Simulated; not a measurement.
# Ba4As4Zn2, r2SCAN: a self-consistent calculation at fixed positions

Program: an electronic-structure code (development build), plane waves with its own PAW datasets. The cell is a slab in vacuum. It was generated, and needn't be a real material.

## Input

Lengths are in Å, energies in eV and positions fractional. Keys for the starting density, mixing and convergence are left out.

```yaml
crystal:
  lattice:
    - [7.973082, 0.0, 0.0]
    - [2.444915, -5.77844, 0.0]
    - [0.0, 0.0, 13.995849]
  atoms:
    - { symbol: Ba, position: [0.615699, 0.696762, 0.134626] }
    - { symbol: Ba, position: [0.872885, 0.551587, 0.421337] }
    - { symbol: Ba, position: [0.419152, 0.270132, 0.309675] }
    - { symbol: Ba, position: [0.00205, 0.942493, 0.247786] }
    - { symbol: As, position: [0.146119, 0.910942, 0.017528] }
    - { symbol: As, position: [0.685876, 0.14567, 0.079497] }
    - { symbol: As, position: [0.02941, 0.484775, 0.196798] }
    - { symbol: As, position: [0.448105, 0.765061, 0.344384] }
    - { symbol: Zn, position: [0.962281, 0.777429, 0.07663] }
    - { symbol: Zn, position: [0.946424, 0.260557, 0.06713] }
kpoints:
  mp_grid: { grid: [3, 3, 1], shift: [0.5, 0.5, 0.0] }
magnetization:
  spin_polarized: false
scf:
  occupations: { method: fermi_dirac, width: 0.11 }
  lower_state_search: "off"
hamiltonian:
  pseudopotentials: { kind: paw }
  xc: r2scan
basis:
  ecutwfc: 500
```

## Result

- Free energy: -49970.7981 eV per cell, -4997.0798 eV per atom (its zero depends on the PAW datasets)
- Energy extrapolated to zero smearing: -49970.6854 eV per cell
- Valence electrons: 124
- k-points at the start of the run: 5
- Spin: not polarised

Electrons near each atom are the smooth valence density's integral over a sphere (radii in Å: Ba 1.40, As 1.40, Zn 1.40). The spheres may overlap, only waves up to 11 Å⁻¹ are summed, and the values aren't ionic charges.

| Atom | Electrons |
|---|---|
| Ba 1 | 7.42 |
| Ba 2 | 7.32 |
| Ba 3 | 7.36 |
| Ba 4 | 7.48 |
| As 5 | 14.27 |
| As 6 | 14.07 |
| As 7 | 14.28 |
| As 8 | 14.03 |
| Zn 9 | 11.79 |
| Zn 10 | 11.45 |

Long-wave Fourier components of the smooth valence density, as the integral over the cell of the density times exp(-iG·r), in electrons:

| h k l | d, Å | Re | Im |
|---|---|---|---|
| 0 0 1 | 13.996 | 40.3 | -74.6 |
| 1 0 0 | 7.343 | 25.1 | 7.82 |
| 0 0 2 | 6.998 | 8.10 | -23.7 |
| 1 0 1 | 6.502 | 32.9 | -1.67 |
| 1 0 -1 | 6.502 | 24.1 | 16.5 |
| 0 1 0 | 5.778 | 5.64 | 13.1 |
| 1 1 0 | 5.761 | 6.40 | -5.41 |
| 0 1 1 | 5.341 | 26.6 | -0.88 |
| 0 1 -1 | 5.341 | 10.4 | -10.8 |
| 1 1 1 | 5.327 | 16.2 | 15.1 |
| 1 1 -1 | 5.327 | 20.2 | 4.32 |
| 1 0 2 | 5.066 | 29.5 | -20.3 |
| 1 0 -2 | 5.066 | -5.03 | 35.6 |
| 0 0 3 | 4.665 | 18.4 | -32.8 |

This state isn't known to be the ground state.
